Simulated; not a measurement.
# NaNbO3, r2SCAN: a self-consistent calculation at fixed positions

Program: an electronic-structure code (development build), plane waves with its own PAW datasets. The cell matches entry 5910011 of the Crystallography Open Database, at 1.021 times its volume per atom.

## Input

Lengths are in Å, energies in eV and positions fractional. Keys for the starting density, mixing and convergence are left out.

```yaml
crystal:
  lattice:
    - [3.91707052, 0.0, 0.0]
    - [0.0, 3.91707052, 0.0]
    - [0.0, 0.0, 3.91707052]
  atoms:
    - { symbol: Na, position: [0.0, 0.0, 0.0] }
    - { symbol: Nb, position: [0.5, 0.5, 0.5] }
    - { symbol: O, position: [0.5, 0.5, 0.0] }
    - { symbol: O, position: [0.0, 0.5, 0.5] }
    - { symbol: O, position: [0.5, 0.0, 0.5] }
kpoints:
  mp_grid: { grid: [5, 5, 5], shift: [0.0, 0.0, 0.0] }
magnetization:
  spin_polarized: false
scf:
  occupations: { method: gaussian, width: 0.2598 }
  lower_state_search: "off"
hamiltonian:
  pseudopotentials: { kind: paw }
  xc: r2scan
basis:
  ecutwfc: 500
```

## Result

- Free energy: -7763.7092 eV per cell, -1552.7418 eV per atom (its zero depends on the PAW datasets)
- Energy extrapolated to zero smearing: -7763.7092 eV per cell
- Valence electrons: 40
- k-points at the start of the run: 10
- Spin: not polarised

Electrons near each atom are the smooth valence density's integral over a sphere (radii in Å: Na 1.40, Nb 1.40, O 0.95). The spheres may overlap, only waves up to 11 Å⁻¹ are summed, and the values aren't ionic charges.

| Atom | Electrons |
|---|---|
| Na 1 | 8.21 |
| Nb 2 | 12.17 |
| O 3 | 5.82 |
| O 4 | 5.82 |
| O 5 | 5.82 |

Long-wave Fourier components of the smooth valence density, as its integral over the cell times exp(-iG·r), in electrons:

| h k l | d, Å | Re | Im |
|---|---|---|---|
| 0 0 1 | 3.917 | -6.19 | 0.00 |
| 0 1 0 | 3.917 | -6.19 | 0.00 |
| 1 0 0 | 3.917 | -6.19 | 0.00 |
| 0 1 1 | 2.770 | 8.12 | 0.00 |
| 0 1 -1 | 2.770 | 8.12 | 0.00 |
| 1 0 1 | 2.770 | 8.12 | 0.00 |
| 1 0 -1 | 2.770 | 8.12 | 0.00 |
| 1 1 0 | 2.770 | 8.12 | 0.00 |
| 1 -1 0 | 2.770 | 8.12 | 0.00 |
| 1 1 1 | 2.261 | 11.9 | 0.00 |
| 1 1 -1 | 2.261 | 11.9 | 0.00 |
| 1 -1 1 | 2.261 | 11.9 | 0.00 |
| 1 -1 -1 | 2.261 | 11.9 | 0.00 |
| 0 0 2 | 1.958 | 17.8 | 0.00 |

This state isn't known to be the ground state.
